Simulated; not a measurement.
# I2O2La2Ni, PBE: a self-consistent calculation at fixed positions

Program: an electronic-structure code (development build), plane waves with its own PAW datasets. The cell is a crystal's, with a point defect. It was generated, and needn't be a real material.

## Input

Lengths are in Å, energies in eV and positions fractional. Keys for the starting density, mixing and convergence are left out.

```yaml
crystal:
  lattice:
    - [4.445513, 0.036852, 0.026709]
    - [0.036852, 4.561436, -0.046646]
    - [0.044623, -0.077933, 7.549127]
  atoms:
    - { symbol: I, position: [0.936717, 0.461299, 0.6244] }
    - { symbol: I, position: [0.429962, 0.011891, 0.348285] }
    - { symbol: O, position: [0.004431, 0.013496, 0.999103] }
    - { symbol: O, position: [0.49887, 0.50589, 0.028189] }
    - { symbol: La, position: [0.042038, 0.543622, 0.196404] }
    - { symbol: La, position: [0.506215, 0.966973, 0.835919] }
    - { symbol: Ni, position: [0.502708, 0.461322, 0.499357] }
kpoints:
  mp_grid: { grid: [4, 4, 3], shift: [0.5, 0.0, 0.0] }
magnetization:
  spin_polarized: false
scf:
  occupations: { method: fermi_dirac }
  lower_state_search: "off"
hamiltonian:
  pseudopotentials: { kind: paw }
  xc: pbe
basis:
  ecutwfc: 420
```

## Result

- Free energy: -34507.4831 eV per cell, -4929.6404 eV per atom (its zero depends on the PAW datasets)
- Energy extrapolated to zero smearing: -34507.4815 eV per cell
- Valence electrons: 86
- k-points at the start of the run: 24
- Spin: not polarised

Electrons near each atom are the smooth valence density's integral over a sphere (radii in Å: I 1.40, O 0.95, La 1.40, Ni 1.38). The spheres may overlap, only waves up to 11 Å⁻¹ are summed, and the values aren't ionic charges.

| Atom | Electrons |
|---|---|
| I 1 | 15.41 |
| I 2 | 15.30 |
| O 3 | 5.55 |
| O 4 | 5.56 |
| La 5 | 8.20 |
| La 6 | 8.09 |
| Ni 7 | 18.19 |

Long-wave Fourier components of the smooth valence density, as its integral over the cell times exp(-iG·r), in electrons:

| h k l | d, Å | Re | Im |
|---|---|---|---|
| 0 0 1 | 7.548 | -17.7 | -3.59 |
| 0 1 0 | 4.560 | -15.0 | -5.03 |
| 1 0 0 | 4.445 | -15.7 | -1.88 |
| 0 1 -1 | 3.939 | 15.5 | 14.4 |
| 0 1 1 | 3.868 | 19.0 | -0.11 |
| 1 0 1 | 3.851 | 3.36 | 6.65 |
| 1 0 -1 | 3.810 | 21.6 | -8.98 |
| 0 0 2 | 3.774 | 14.2 | -0.84 |
| 1 1 0 | 3.210 | -3.51 | -6.20 |
| 1 -1 0 | 3.157 | -5.24 | -8.98 |
| 1 1 -1 | 2.960 | -0.06 | 1.96 |
| 1 1 1 | 2.947 | 7.43 | 3.96 |
| 0 1 -2 | 2.937 | -13.4 | -30.6 |
| 1 -1 1 | 2.937 | 0.88 | 8.17 |

This state isn't known to be the ground state.
